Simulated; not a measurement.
# Mn2Sn2O6, r2SCAN: a self-consistent calculation at fixed positions

Program: an electronic-structure code (development build), plane waves with its own PAW datasets. The cell is strained, with displaced atoms. It was generated, and needn't be a real material.

## Input

Lengths are in Å, energies in eV and positions fractional. Keys for the starting density, mixing and convergence are left out.

```yaml
crystal:
  lattice:
    - [0.043143, -2.944545, 4.409526]
    - [2.464779, -1.784987, -4.469788]
    - [3.242491, 1.759595, 4.508411]
  atoms:
    - { symbol: Mn, position: [0.638498, 0.367467, 0.070198] }
    - { symbol: Mn, position: [0.36075, 0.617527, 0.902027] }
    - { symbol: Sn, position: [0.841444, 0.174703, 0.46836] }
    - { symbol: Sn, position: [0.152236, 0.835752, 0.536244] }
    - { symbol: O, position: [0.018056, 0.545673, 0.753234] }
    - { symbol: O, position: [0.437986, 0.217615, 0.746184] }
    - { symbol: O, position: [0.780213, 0.960233, 0.75633] }
    - { symbol: O, position: [0.977853, 0.453316, 0.248586] }
    - { symbol: O, position: [0.576358, 0.786573, 0.258642] }
    - { symbol: O, position: [0.22289, 0.036309, 0.245592] }
kpoints:
  mp_grid: { grid: [4, 4, 4], shift: [0.5, 0.5, 0.0] }
magnetization:
  spin_polarized: false
scf:
  occupations: { method: fermi_dirac }
  lower_state_search: "off"
hamiltonian:
  pseudopotentials: { kind: paw }
  xc: r2scan
basis:
  ecutwfc: 500
```

## Result

- Free energy: -23292.0517 eV per cell, -2329.2052 eV per atom (its zero depends on the PAW datasets)
- Energy extrapolated to zero smearing: -23291.8579 eV per cell
- Valence electrons: 94
- k-points at the start of the run: 32
- Spin: not polarised

Electrons near each atom are the smooth valence density's integral over a sphere (radii in Å: Mn 1.40, Sn 1.40, O 0.95). The spheres may overlap, only waves up to 11 Å⁻¹ are summed, and the values aren't ionic charges.

| Atom | Electrons |
|---|---|
| Mn 1 | 14.23 |
| Mn 2 | 14.17 |
| Sn 3 | 12.76 |
| Sn 4 | 12.66 |
| O 5 | 5.76 |
| O 6 | 5.78 |
| O 7 | 5.71 |
| O 8 | 5.74 |
| O 9 | 5.74 |
| O 10 | 5.68 |

Long-wave Fourier components of the smooth valence density, as the integral over the cell of the density times exp(-iG·r), in electrons:

| h k l | d, Å | Re | Im |
|---|---|---|---|
| 0 0 1 | 4.835 | 0.87 | 2.18 |
| 1 -1 1 | 4.457 | 1.07 | -0.34 |
| 0 1 0 | 4.431 | -4.92 | -1.09 |
| 1 0 0 | 4.359 | -1.47 | 0.75 |
| 0 1 -1 | 3.967 | -16.2 | 0.40 |
| 1 0 1 | 3.903 | -15.0 | -0.50 |
| 1 -1 0 | 3.849 | -14.3 | -0.60 |
| 1 -1 2 | 2.902 | -28.5 | -2.41 |
| 0 1 1 | 2.841 | -25.2 | -2.39 |
| 1 0 -1 | 2.827 | -25.4 | 1.28 |
| 1 -2 1 | 2.702 | 23.3 | 1.20 |
| 1 1 0 | 2.676 | 20.6 | 0.95 |
| 2 -1 1 | 2.650 | 22.5 | 2.46 |
| 0 1 -2 | 2.487 | 5.03 | -0.70 |

This state isn't known to be the ground state. Spin polarisation was switched off, and a magnetic state may lie much lower.
